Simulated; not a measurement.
# O4Rh2, PBE: a self-consistent calculation at fixed positions

Program: an electronic-structure code (development build), plane waves with its own PAW datasets. The cell is strained, with displaced atoms. It was generated, and needn't be a real material.

## Input

Lengths are in Å, energies in eV and positions fractional. Keys for the starting density, mixing and convergence are left out.

```yaml
crystal:
  lattice:
    - [4.366281, 0.018346, 0.046218]
    - [0.018346, 4.546175, 0.011552]
    - [0.031814, 0.007951, 3.118281]
  atoms:
    - { symbol: O, position: [0.305239, 0.293767, 0.984533] }
    - { symbol: O, position: [0.189448, 0.837492, 0.496884] }
    - { symbol: O, position: [0.692948, 0.683133, 0.987674] }
    - { symbol: O, position: [0.808947, 0.222945, 0.446821] }
    - { symbol: Rh, position: [0.996262, 0.980328, 0.03359] }
    - { symbol: Rh, position: [0.505495, 0.513181, 0.54147] }
kpoints:
  mp_grid: { grid: [4, 4, 6], shift: [0.0, 0.5, 0.0] }
magnetization:
  spin_polarized: false
scf:
  occupations: { method: fermi_dirac }
  lower_state_search: "off"
hamiltonian:
  pseudopotentials: { kind: paw }
  xc: pbe
basis:
  ecutwfc: 420
```

## Result

- Free energy: -15068.4646 eV per cell, -2511.4108 eV per atom (its zero depends on the PAW datasets)
- Energy extrapolated to zero smearing: -15068.3930 eV per cell
- Valence electrons: 58
- k-points at the start of the run: 48
- Spin: not polarised

Electrons near each atom are the smooth valence density's integral over a sphere (radii in Å: O 0.95, Rh 1.40). The spheres may overlap, only waves up to 11 Å⁻¹ are summed, and the values aren't ionic charges.

| Atom | Electrons |
|---|---|
| O 1 | 5.67 |
| O 2 | 5.79 |
| O 3 | 5.80 |
| O 4 | 5.73 |
| Rh 5 | 17.26 |
| Rh 6 | 17.14 |

Long-wave Fourier components of the smooth valence density, as its integral over the cell times exp(-iG·r), in electrons:

| h k l | d, Å | Re | Im |
|---|---|---|---|
| 0 1 0 | 4.546 | 0.00 | 1.75 |
| 1 0 0 | 4.365 | 0.22 | 0.75 |
| 1 1 0 | 3.162 | 23.6 | -1.87 |
| 1 -1 0 | 3.136 | 24.0 | -2.45 |
| 0 0 1 | 3.118 | 0.34 | -0.27 |
| 0 1 1 | 2.577 | 11.3 | -4.23 |
| 0 1 -1 | 2.565 | 13.3 | 5.19 |
| 1 0 1 | 2.562 | 13.4 | -4.87 |
| 1 0 -1 | 2.513 | 10.8 | 4.95 |
| 0 2 0 | 2.273 | 5.43 | 1.81 |
| 1 1 1 | 2.241 | -11.5 | 1.58 |
| 1 -1 1 | 2.224 | 11.9 | 1.50 |
| 1 1 -1 | 2.200 | -11.7 | 4.03 |
| 1 -1 -1 | 2.198 | 11.2 | -2.47 |

This state isn't known to be the ground state.
